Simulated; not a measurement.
# Nb5Te4, r2SCAN: a self-consistent calculation at fixed positions

Program: an electronic-structure code (development build), plane waves with its own PAW datasets. The cell matches entry 1522884 of the Crystallography Open Database, at 0.964 times its volume per atom.

## Input

Lengths are in Å, energies in eV and positions fractional. Keys for the starting density, mixing and convergence are left out.

```yaml
crystal:
  lattice:
    - [-5.05243117, 5.05243117, 1.83677182]
    - [5.05243117, -5.05243117, 1.83677182]
    - [5.05243117, 5.05243117, -1.83677182]
  atoms:
    - { symbol: Nb, position: [0.0, 0.0, 0.0] }
    - { symbol: Nb, position: [0.38, 0.31, 0.69] }
    - { symbol: Nb, position: [0.31, 0.62, 0.93] }
    - { symbol: Nb, position: [0.62, 0.69, 0.31] }
    - { symbol: Nb, position: [0.69, 0.38, 0.07] }
    - { symbol: Te, position: [0.28, 0.06, 0.34] }
    - { symbol: Te, position: [0.06, 0.72, 0.78] }
    - { symbol: Te, position: [0.72, 0.94, 0.66] }
    - { symbol: Te, position: [0.94, 0.28, 0.22] }
kpoints:
  mp_grid: { grid: [5, 5, 3], shift: [0.5, 0.5, 0.5] }
magnetization:
  spin_polarized: true
scf:
  occupations: { method: fermi_dirac }
hamiltonian:
  pseudopotentials: { kind: paw }
  xc: r2scan
basis:
  ecutwfc: 500
```

## Result

- Free energy: -50801.0770 eV per cell, -5644.5641 eV per atom (its zero depends on the PAW datasets)
- Energy extrapolated to zero smearing: -50800.9925 eV per cell
- Valence electrons: 129
- k-points at the start of the run: 38
- Spin: collinear, with every site's spin moment under 0.01 μB

Electrons near each atom are the smooth valence density's integral over a sphere (radii in Å: Nb 1.40, Te 1.40). The spheres may overlap, only waves up to 11 Å⁻¹ are summed, and the values aren't ionic charges.

| Atom | Electrons |
|---|---|
| Nb 1 | 11.55 |
| Nb 2 | 11.52 |
| Nb 3 | 11.52 |
| Nb 4 | 11.52 |
| Nb 5 | 11.52 |
| Te 6 | 14.45 |
| Te 7 | 14.45 |
| Te 8 | 14.45 |
| Te 9 | 14.45 |

Long-wave Fourier components of the smooth valence density, as its integral over the cell times exp(-iG·r), in electrons:

| h k l | d, Å | Re | Im |
|---|---|---|---|
| 0 0 1 | 7.145 | 13.8 | 0.00 |
| 1 -1 0 | 7.145 | 13.8 | 0.00 |
| 1 -1 1 | 5.052 | -8.45 | 0.00 |
| 1 -1 -1 | 5.052 | -8.45 | 0.00 |
| 0 0 2 | 3.573 | -22.5 | 0.00 |
| 2 -2 0 | 3.573 | -22.4 | 0.00 |
| 0 1 0 | 3.453 | 6.09 | 0.00 |
| 0 1 -1 | 3.453 | 6.09 | 0.00 |
| 1 0 0 | 3.453 | 6.09 | 0.00 |
| 1 0 -1 | 3.453 | 6.09 | 0.00 |
| 1 -1 2 | 3.195 | 11.7 | 0.00 |
| 1 -1 -2 | 3.195 | -6.45 | 0.00 |
| 2 -2 1 | 3.195 | -6.45 | 0.00 |
| 2 -2 -1 | 3.195 | 11.7 | 0.00 |

This state isn't known to be the ground state.
